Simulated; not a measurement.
# HfGe6Fe6, PBE: a self-consistent calculation at fixed positions

Program: an electronic-structure code (development build), plane waves with its own PAW datasets. The cell is strained, with displaced atoms. It was generated, and needn't be a real material.

## Input

Lengths are in Å, energies in eV and positions fractional. Keys for the starting density, mixing and convergence are left out.

```yaml
crystal:
  lattice:
    - [2.527588, 4.334108, 0.090607]
    - [-2.513456, 4.325949, 0.021187]
    - [0.111244, 0.10343, 8.004934]
  atoms:
    - { symbol: Hf, position: [0.001358, 0.98944, 0.001788] }
    - { symbol: Ge, position: [0.322415, 0.322256, 0.513895] }
    - { symbol: Ge, position: [0.680559, 0.650073, 0.495152] }
    - { symbol: Ge, position: [0.332805, 0.338447, 0.996273] }
    - { symbol: Ge, position: [0.654541, 0.682856, 0.999397] }
    - { symbol: Ge, position: [0.003722, 0.994347, 0.33871] }
    - { symbol: Ge, position: [0.990286, 0.0204, 0.656149] }
    - { symbol: Fe, position: [0.52399, 0.480173, 0.244312] }
    - { symbol: Fe, position: [0.498696, 0.99941, 0.239905] }
    - { symbol: Fe, position: [0.013657, 0.490798, 0.256812] }
    - { symbol: Fe, position: [0.993793, 0.503676, 0.754885] }
    - { symbol: Fe, position: [0.523477, 0.98835, 0.755453] }
    - { symbol: Fe, position: [0.501155, 0.48781, 0.749456] }
kpoints:
  mp_grid: { grid: [4, 4, 3], shift: [0.0, 0.0, 0.0] }
magnetization:
  spin_polarized: false
scf:
  occupations: { method: fermi_dirac }
  lower_state_search: "off"
hamiltonian:
  pseudopotentials: { kind: paw }
  xc: pbe
basis:
  ecutwfc: 420
```

## Result

- Free energy: -68375.9647 eV per cell, -5259.6896 eV per atom (its zero depends on the PAW datasets)
- Energy extrapolated to zero smearing: -68375.6261 eV per cell
- Valence electrons: 206
- k-points at the start of the run: 26
- Spin: not polarised

Electrons near each atom are the smooth valence density's integral over a sphere (radii in Å: Hf 1.40, Ge 1.40, Fe 1.40). The spheres may overlap, only waves up to 11 Å⁻¹ are summed, and the values aren't ionic charges.

| Atom | Electrons |
|---|---|
| Hf 1 | 23.95 |
| Ge 2 | 13.26 |
| Ge 3 | 13.26 |
| Ge 4 | 13.47 |
| Ge 5 | 13.48 |
| Ge 6 | 13.22 |
| Ge 7 | 13.17 |
| Fe 8 | 16.14 |
| Fe 9 | 16.17 |
| Fe 10 | 16.20 |
| Fe 11 | 16.25 |
| Fe 12 | 16.23 |
| Fe 13 | 16.21 |

Long-wave Fourier components of the smooth valence density, as its integral over the cell times exp(-iG·r), in electrons:

| h k l | d, Å | Re | Im |
|---|---|---|---|
| 0 0 1 | 8.001 | 11.9 | 0.64 |
| 1 0 0 | 4.361 | -4.94 | 3.25 |
| 0 1 0 | 4.350 | -5.63 | -2.10 |
| 1 1 0 | 4.329 | -7.19 | 1.52 |
| 0 0 2 | 4.000 | -23.3 | -1.27 |
| 1 0 1 | 3.889 | 2.85 | -1.66 |
| 1 1 1 | 3.849 | 6.14 | 1.72 |
| 0 1 -1 | 3.839 | 9.78 | 4.53 |
| 0 1 1 | 3.804 | 10.2 | 2.56 |
| 1 0 -1 | 3.771 | 5.15 | 0.07 |
| 1 1 -1 | 3.767 | 10.6 | 3.72 |
| 1 0 2 | 3.003 | 12.7 | -0.48 |
| 1 1 2 | 2.976 | 12.7 | -2.88 |
| 0 1 -2 | 2.961 | 16.5 | 5.09 |

This state isn't known to be the ground state.
